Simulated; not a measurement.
# CsHgCl3, PBE0: a self-consistent calculation at fixed positions

Program: an electronic-structure code (development build), plane waves with its own PAW datasets. The cell is a known structure type with other elements put in, at an estimated volume. It was generated, and needn't be a real material.

## Input

Lengths are in Å, energies in eV and positions fractional. Keys for the starting density, mixing and convergence are left out.

```yaml
crystal:
  lattice:
    - [5.131965, 0.0, 0.0]
    - [0.0, 5.131965, 0.0]
    - [0.0, 0.0, 5.131965]
  atoms:
    - { symbol: Cs, position: [0.0, 0.0, 0.0] }
    - { symbol: Hg, position: [0.5, 0.5, 0.5] }
    - { symbol: Cl, position: [0.0, 0.5, 0.5] }
    - { symbol: Cl, position: [0.5, 0.0, 0.5] }
    - { symbol: Cl, position: [0.5, 0.5, 0.0] }
kpoints:
  mp_grid: { grid: [2, 2, 2], shift: [0, 0, 0] }
magnetization:
  spin_polarized: false
scf:
  occupations: { method: fermi_dirac }
hamiltonian:
  pseudopotentials: { kind: paw }
  xc: pbe0
basis:
  ecutwfc: 420
```

## Result

The hybrid ran on the mesh above. Its free energy and density were then corrected to a 4×4×4 mesh, by adding the change that a PBE run showed between the two meshes.

- Free energy: -22735.3243 eV per cell, -4547.0649 eV per atom (its zero depends on the PAW datasets)
- Valence electrons: 50
- k-points at the start of the run: 4
- Spin: not polarised

Electrons near each atom are the smooth valence density's integral over a sphere (radii in Å: Cs 1.40, Hg 1.40, Cl 1.28). The spheres may overlap, only waves up to 11 Å⁻¹ are summed, and the values aren't ionic charges.

| Atom | Electrons |
|---|---|
| Cs 1 | 6.70 |
| Hg 2 | 18.47 |
| Cl 3 | 6.30 |
| Cl 4 | 6.30 |
| Cl 5 | 6.30 |

Long-wave Fourier components of the smooth valence density, as its integral over the cell times exp(-iG·r), in electrons:

| h k l | d, Å | Re | Im |
|---|---|---|---|
| 0 0 1 | 5.132 | -16.3 | 0.00 |
| 0 1 0 | 5.132 | -16.3 | 0.00 |
| 1 0 0 | 5.132 | -16.3 | 0.00 |
| 0 1 1 | 3.629 | 13.8 | 0.00 |
| 0 1 -1 | 3.629 | 13.8 | 0.00 |
| 1 0 1 | 3.629 | 13.8 | 0.00 |
| 1 0 -1 | 3.629 | 13.8 | 0.00 |
| 1 1 0 | 3.629 | 13.8 | 0.00 |
| 1 -1 0 | 3.629 | 13.8 | 0.00 |
| 1 1 1 | 2.963 | 1.00 | 0.00 |
| 1 1 -1 | 2.963 | 1.00 | 0.00 |
| 1 -1 1 | 2.963 | 1.00 | 0.00 |
| 1 -1 -1 | 2.963 | 1.00 | 0.00 |
| 0 0 2 | 2.566 | 21.0 | 0.00 |

This state isn't known to be the ground state.
